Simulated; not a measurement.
# Li4C2O6, a composed functional: a self-consistent calculation at fixed positions

Program: an electronic-structure code (development build), plane waves with its own PAW datasets. The cell is strained, with displaced atoms. It was generated, and needn't be a real material.

## Input

Lengths are in Å, energies in eV and positions fractional. Keys for the starting density, mixing and convergence are left out.

```yaml
crystal:
  lattice:
    - [4.166823, 2.382782, -0.001552]
    - [4.269034, -2.554555, -0.000496]
    - [2.622215, -0.052172, -5.590497]
  atoms:
    - { symbol: Li, position: [0.626214, 0.751617, 0.168464] }
    - { symbol: Li, position: [0.23927, 0.346633, 0.337575] }
    - { symbol: Li, position: [0.330253, 0.256539, 0.832486] }
    - { symbol: Li, position: [0.732619, 0.654749, 0.67672] }
    - { symbol: C, position: [0.069884, 0.922662, 0.749555] }
    - { symbol: C, position: [0.910676, 0.088162, 0.255983] }
    - { symbol: O, position: [0.316459, 0.680088, 0.738303] }
    - { symbol: O, position: [0.680841, 0.309236, 0.251719] }
    - { symbol: O, position: [0.076896, 0.212086, 0.687067] }
    - { symbol: O, position: [0.797896, 0.906323, 0.809211] }
    - { symbol: O, position: [0.916843, 0.787529, 0.323084] }
    - { symbol: O, position: [0.200918, 0.084178, 0.196757] }
kpoints:
  mp_grid: { grid: [5, 4, 3], shift: [0.5, 0.0, 0.5] }
magnetization:
  spin_polarized: false
scf:
  occupations: { method: fermi_dirac }
  lower_state_search: "off"
hamiltonian:
  pseudopotentials: { kind: paw }
  xc: { exchange: r2scan, correlation: pbesol }
basis:
  ecutwfc: 500
```

## Result

- Free energy: -4754.0676 eV per cell, -396.1723 eV per atom (its zero depends on the PAW datasets)
- Energy extrapolated to zero smearing: -4754.0676 eV per cell
- Valence electrons: 56
- k-points at the start of the run: 31
- Spin: not polarised

Electrons near each atom are the smooth valence density's integral over a sphere (radii in Å: Li 1.40, C 1.06, O 0.95). The spheres may overlap, only waves up to 11 Å⁻¹ are summed, and the values aren't ionic charges.

| Atom | Electrons |
|---|---|
| Li 1 | 3.46 |
| Li 2 | 3.70 |
| Li 3 | 3.54 |
| Li 4 | 3.78 |
| C 5 | 6.14 |
| C 6 | 6.43 |
| O 7 | 6.15 |
| O 8 | 6.31 |
| O 9 | 5.95 |
| O 10 | 6.09 |
| O 11 | 5.92 |
| O 12 | 6.05 |

Long-wave Fourier components of the smooth valence density, as its integral over the cell times exp(-iG·r), in electrons:

| h k l | d, Å | Re | Im |
|---|---|---|---|
| 0 0 1 | 5.590 | -1.38 | 0.15 |
| 0 1 0 | 4.216 | 9.31 | 0.04 |
| 1 0 0 | 4.075 | 9.86 | 0.02 |
| 1 1 1 | 4.054 | -0.51 | -0.53 |
| 0 1 1 | 3.824 | -3.93 | -0.83 |
| 1 1 0 | 3.816 | 3.00 | -0.23 |
| 1 0 1 | 3.719 | 2.37 | 0.60 |
| 0 1 -1 | 3.041 | 9.12 | 0.26 |
| 1 0 -1 | 2.986 | -8.52 | -0.20 |
| 1 1 2 | 2.923 | -22.3 | -0.71 |
| 0 0 2 | 2.795 | -28.4 | 0.38 |
| 1 1 -1 | 2.668 | 0.01 | 0.04 |
| 0 1 2 | 2.631 | -7.92 | 0.70 |
| 1 0 2 | 2.596 | -8.35 | 1.11 |

This state isn't known to be the ground state.
